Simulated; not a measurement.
# Fe2O2, a composed functional +U: a self-consistent calculation at fixed positions

Program: an electronic-structure code (development build), plane waves with its own PAW datasets. The cell is a known structure type with other elements put in, at an estimated volume. It was generated, and needn't be a real material.

## Input

Lengths are in Å, energies in eV and positions fractional. Keys for the starting density, mixing and convergence are left out.

```yaml
crystal:
  lattice:
    - [3.712937, 0.0, 0.0]
    - [0.0, 5.804293, 0.0]
    - [0.0, 0.0, 6.89761]
  atoms:
    - { symbol: Fe, position: [0.0, 0.0, 0.0], spin: 4.0 }
    - { symbol: Fe, position: [0.0, 0.0, 0.5], spin: -4.0 }
    - { symbol: O, position: [0.5, 0.0, 0.0], spin: 0.0 }
    - { symbol: O, position: [0.5, 0.0, 0.5], spin: 0.0 }
kpoints:
  mp_grid: { grid: [5, 3, 3], shift: [0.5, 0.0, 0.5] }
magnetization:
  spin_polarized: true
scf:
  occupations: { method: fermi_dirac }
hamiltonian:
  pseudopotentials: { kind: paw }
  xc: { exchange: r2scan, correlation: pbesol }
  hubbard:
    projectors: all-electron-ortho-atomic
    sites: [{ species: Fe, l: d, u_eff: 3.98 }]
basis:
  ecutwfc: 500
```

## Result

- Free energy: -10114.0932 eV per cell, -2528.5233 eV per atom (its zero depends on the PAW datasets)
- Energy extrapolated to zero smearing: -10114.0931 eV per cell
- Valence electrons: 44
- k-points at the start of the run: 12
- Spin: collinear
- Total spin moment of the cell: about 0.0 μB

Electrons near each atom are the smooth valence density's integral over a sphere (radii in Å: Fe 1.40, O 0.95). The spheres may overlap, only waves up to 11 Å⁻¹ are summed, and the values aren't ionic charges. The spin moments are the program's own, from other spheres that don't overlap.

| Atom | Electrons | Spin moment, μB |
|---|---|---|
| Fe 1 | 15.44 | 3.16 |
| Fe 2 | 15.44 | -3.16 |
| O 3 | 5.72 | 0.04 |
| O 4 | 5.72 | -0.04 |

Long-wave Fourier components of the smooth valence density, as its integral over the cell times exp(-iG·r), in electrons:

| h k l | d, Å | Re | Im |
|---|---|---|---|
| 0 1 0 | 5.804 | 39.9 | 0.00 |
| 1 0 0 | 3.713 | 14.0 | 0.00 |
| 0 0 2 | 3.449 | 34.0 | 0.00 |
| 1 1 0 | 3.128 | 13.5 | 0.00 |
| 1 -1 0 | 3.128 | 13.5 | 0.00 |
| 0 1 2 | 2.965 | 31.4 | 0.00 |
| 0 1 -2 | 2.965 | 31.4 | 0.00 |
| 0 2 0 | 2.902 | 31.1 | 0.00 |
| 1 0 2 | 2.527 | 12.5 | 0.00 |
| 1 0 -2 | 2.527 | 12.5 | 0.00 |
| 1 1 2 | 2.317 | 12.0 | 0.00 |
| 1 1 -2 | 2.317 | 12.0 | 0.00 |
| 1 -1 2 | 2.317 | 12.0 | 0.00 |
| 1 -1 -2 | 2.317 | 12.0 | 0.00 |

This state isn't known to be the ground state.
